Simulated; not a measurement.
# V2Cl2O2, a composed functional: a self-consistent calculation at fixed positions

Program: an electronic-structure code (development build), plane waves with its own PAW datasets. The cell is strained, with displaced atoms. It was generated, and needn't be a real material.

## Input

Lengths are in Å, energies in eV and positions fractional. Keys for the starting density, mixing and convergence are left out.

```yaml
crystal:
  lattice:
    - [3.798112, 0.060361, -0.015288]
    - [0.052696, 3.257412, 0.045001]
    - [-0.031992, 0.107865, 7.896767]
  atoms:
    - { symbol: V, position: [0.999016, 0.483203, 0.120405], spin: 2.0 }
    - { symbol: V, position: [0.516235, 0.018276, 0.890527], spin: -2.0 }
    - { symbol: Cl, position: [0.998672, 0.993285, 0.318784] }
    - { symbol: Cl, position: [0.501216, 0.517681, 0.681652] }
    - { symbol: O, position: [0.009898, 0.980379, 0.956435] }
    - { symbol: O, position: [0.506326, 0.499487, 0.040514] }
kpoints:
  mp_grid: { grid: [5, 6, 3], shift: [0, 0, 0] }
magnetization:
  spin_polarized: true
scf:
  occupations: { method: fermi_dirac }
hamiltonian:
  pseudopotentials: { kind: paw }
  xc:
    exchange: pbe
    correlation: pbe
    exx: { coeff: 0.378, omega: 0.15 }
basis:
  ecutwfc: 420
```

## Result

- Free energy: -9125.8533 eV per cell, -1520.9756 eV per atom (its zero depends on the PAW datasets)
- Energy extrapolated to zero smearing: -9125.8533 eV per cell
- Valence electrons: 52
- k-points at the start of the run: 46
- Spin: collinear
- Total spin moment of the cell: about 0.0 μB

Electrons near each atom are the smooth valence density's integral over a sphere (radii in Å: V 1.40, Cl 1.28, O 0.95). The spheres may overlap, only waves up to 11 Å⁻¹ are summed, and the values aren't ionic charges. The spin moments are the program's own, from other spheres that don't overlap.

| Atom | Electrons | Spin moment, μB |
|---|---|---|
| V 1 | 12.60 | 1.54 |
| V 2 | 12.70 | -1.52 |
| Cl 3 | 6.40 | 0.00 |
| Cl 4 | 6.36 | 0.00 |
| O 5 | 5.85 | 0.01 |
| O 6 | 5.87 | -0.02 |

Long-wave Fourier components of the smooth valence density, as its integral over the cell times exp(-iG·r), in electrons:

| h k l | d, Å | Re | Im |
|---|---|---|---|
| 0 0 1 | 7.894 | 23.7 | -0.46 |
| 0 0 2 | 3.947 | 5.19 | -0.01 |
| 1 0 0 | 3.796 | 0.05 | 0.99 |
| 1 0 -1 | 3.433 | 0.01 | 17.4 |
| 1 0 1 | 3.410 | -0.80 | -16.1 |
| 0 1 0 | 3.255 | -0.02 | -0.74 |
| 0 1 1 | 3.039 | -0.08 | 5.53 |
| 0 1 -1 | 2.981 | 0.68 | -7.63 |
| 1 0 -2 | 2.748 | -0.64 | 6.47 |
| 1 0 2 | 2.724 | -1.63 | -6.37 |
| 0 0 3 | 2.631 | 2.90 | 1.02 |
| 0 1 2 | 2.546 | 0.80 | 22.1 |
| 1 1 0 | 2.511 | -0.96 | 0.66 |
| 0 1 -2 | 2.478 | 0.93 | -21.7 |

This state isn't known to be the ground state.
